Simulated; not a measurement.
# Cs4Ge2S6, r2SCAN: a self-consistent calculation at fixed positions

Program: an electronic-structure code (development build), plane waves with its own PAW datasets. The cell is disordered. It was generated, and needn't be a real material.

## Input

Lengths are in Å, energies in eV and positions fractional. Keys for the starting density, mixing and convergence are left out.

```yaml
crystal:
  lattice:
    - [9.088603, 0.353592, 0.423478]
    - [-1.112016, 7.131746, -0.516474]
    - [-0.717423, -0.117696, 6.408068]
  atoms:
    - { symbol: Cs, position: [0.834334, 0.31436, 0.018336] }
    - { symbol: Cs, position: [0.187983, 0.046959, 0.26433] }
    - { symbol: Cs, position: [0.48527, 0.917784, 0.747544] }
    - { symbol: Cs, position: [0.931289, 0.805696, 0.719823] }
    - { symbol: Ge, position: [0.353733, 0.332616, 0.917642] }
    - { symbol: Ge, position: [0.375258, 0.520253, 0.41639] }
    - { symbol: S, position: [0.096193, 0.589849, 0.329931] }
    - { symbol: S, position: [0.624786, 0.703813, 0.215697] }
    - { symbol: S, position: [0.740309, 0.067514, 0.420458] }
    - { symbol: S, position: [0.158039, 0.420334, 0.642812] }
    - { symbol: S, position: [0.611738, 0.353238, 0.412818] }
    - { symbol: S, position: [0.235919, 0.639721, 0.982977] }
kpoints:
  mp_grid: { grid: [2, 3, 3], shift: [0.5, 0.0, 0.5] }
magnetization:
  spin_polarized: false
scf:
  occupations: { method: fermi_dirac }
  lower_state_search: "off"
hamiltonian:
  pseudopotentials: { kind: paw }
  xc: r2scan
total_charge: 1
basis:
  ecutwfc: 500
```

## Result

- Free energy: -36791.4700 eV per cell, -3065.9558 eV per atom (its zero depends on the PAW datasets)
- Energy extrapolated to zero smearing: -36791.3391 eV per cell
- Valence electrons: 99
- k-points at the start of the run: 9
- Spin: not polarised

Electrons near each atom are the smooth valence density's integral over a sphere (radii in Å: Cs 1.40, Ge 1.40, S 1.32). The spheres may overlap, only waves up to 11 Å⁻¹ are summed, and the values aren't ionic charges.

| Atom | Electrons |
|---|---|
| Cs 1 | 6.68 |
| Cs 2 | 6.67 |
| Cs 3 | 6.67 |
| Cs 4 | 6.67 |
| Ge 5 | 12.48 |
| Ge 6 | 12.48 |
| S 7 | 5.13 |
| S 8 | 4.95 |
| S 9 | 5.03 |
| S 10 | 5.15 |
| S 11 | 5.02 |
| S 12 | 5.08 |

Long-wave Fourier components of the smooth valence density, as its integral over the cell times exp(-iG·r), in electrons:

| h k l | d, Å | Re | Im |
|---|---|---|---|
| 1 0 0 | 9.016 | -11.7 | -17.9 |
| 0 1 0 | 7.162 | -18.9 | -4.87 |
| 0 0 1 | 6.415 | -3.51 | -4.37 |
| 1 -1 0 | 5.980 | 8.54 | 11.8 |
| 1 0 -1 | 5.422 | 0.51 | -3.98 |
| 1 1 0 | 5.298 | 4.86 | 21.2 |
| 1 0 1 | 5.051 | 4.21 | -1.42 |
| 0 1 -1 | 4.981 | 1.18 | -12.5 |
| 0 1 1 | 4.598 | 2.45 | -1.83 |
| 2 0 0 | 4.508 | -8.45 | 11.0 |
| 1 -1 1 | 4.413 | 0.26 | -8.28 |
| 1 -1 -1 | 4.336 | -1.80 | -5.87 |
| 1 1 -1 | 4.309 | 1.20 | 7.35 |
| 2 -1 0 | 4.048 | -5.32 | -20.0 |

This state isn't known to be the ground state.
